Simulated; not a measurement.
# O2Cl2Ti2, a composed functional: a self-consistent calculation at fixed positions

Program: an electronic-structure code (development build), plane waves with its own PAW datasets. The cell is strained, with displaced atoms. It was generated, and needn't be a real material.

## Input

Lengths are in Å, energies in eV and positions fractional. Keys for the starting density, mixing and convergence are left out.

```yaml
crystal:
  lattice:
    - [3.810202, 0.074163, -0.020239]
    - [0.065838, 3.38249, -0.159511]
    - [-0.043006, -0.381811, 7.866394]
  atoms:
    - { symbol: O, position: [0.789528, 0.740652, 0.947434] }
    - { symbol: O, position: [0.234652, 0.251391, 0.054168] }
    - { symbol: Cl, position: [0.247146, 0.22439, 0.659422] }
    - { symbol: Cl, position: [0.752928, 0.736107, 0.32863] }
    - { symbol: Ti, position: [0.262436, 0.769002, 0.878678], spin: 1.0 }
    - { symbol: Ti, position: [0.726838, 0.25485, 0.116035], spin: -1.0 }
kpoints:
  mp_grid: { grid: [3, 3, 1], shift: [0, 0, 0] }
magnetization:
  spin_polarized: true
scf:
  occupations: { method: cold, width: 0.0227 }
hamiltonian:
  pseudopotentials: { kind: paw }
  xc: { preset: r2scan0, exx: 0.306 }
basis:
  ecutwfc: 500
```

## Result

The hybrid ran on the mesh above. Its free energy and density were then corrected to a 5×5×3 mesh, by adding the change that an r2SCAN run showed between the two meshes.

- Free energy: -8319.5305 eV per cell, -1386.5884 eV per atom (its zero depends on the PAW datasets)
- Valence electrons: 50
- k-points at the start of the run: 5
- Spin: collinear
- Total spin moment of the cell: about 0.0 μB

Electrons near each atom are the smooth valence density's integral over a sphere (radii in Å: O 0.95, Cl 1.28, Ti 1.40). The spheres may overlap, only waves up to 11 Å⁻¹ are summed, and the values aren't ionic charges. The spin moments are the program's own, from other spheres that don't overlap.

| Atom | Electrons | Spin moment, μB |
|---|---|---|
| O 1 | 5.85 | -0.04 |
| O 2 | 5.86 | 0.04 |
| Cl 3 | 6.31 | 0.01 |
| Cl 4 | 6.35 | -0.01 |
| Ti 5 | 11.25 | 0.68 |
| Ti 6 | 11.34 | -0.69 |

Long-wave Fourier components of the smooth valence density, as its integral over the cell times exp(-iG·r), in electrons:

| h k l | d, Å | Re | Im |
|---|---|---|---|
| 0 0 1 | 7.840 | 20.4 | -0.04 |
| 0 0 2 | 3.920 | 4.84 | -0.40 |
| 1 0 0 | 3.808 | 0.05 | -0.19 |
| 1 0 -1 | 3.436 | -14.5 | -0.29 |
| 1 0 1 | 3.414 | 14.8 | 0.89 |
| 0 1 0 | 3.369 | 0.62 | -0.04 |
| 0 1 -1 | 3.208 | 6.61 | -1.52 |
| 0 1 1 | 2.994 | -6.49 | 1.45 |
| 1 0 -2 | 2.742 | -1.87 | -0.84 |
| 1 0 2 | 2.720 | 3.77 | 0.85 |
| 0 1 -2 | 2.684 | 23.1 | -0.99 |
| 0 0 3 | 2.613 | 2.16 | 0.18 |
| 1 1 0 | 2.572 | -0.92 | -0.79 |
| 1 1 -1 | 2.503 | 2.92 | 0.09 |

This state isn't known to be the ground state. A hybrid can settle in a wrong state on a partly filled d or f shell, so these values are doubtful.
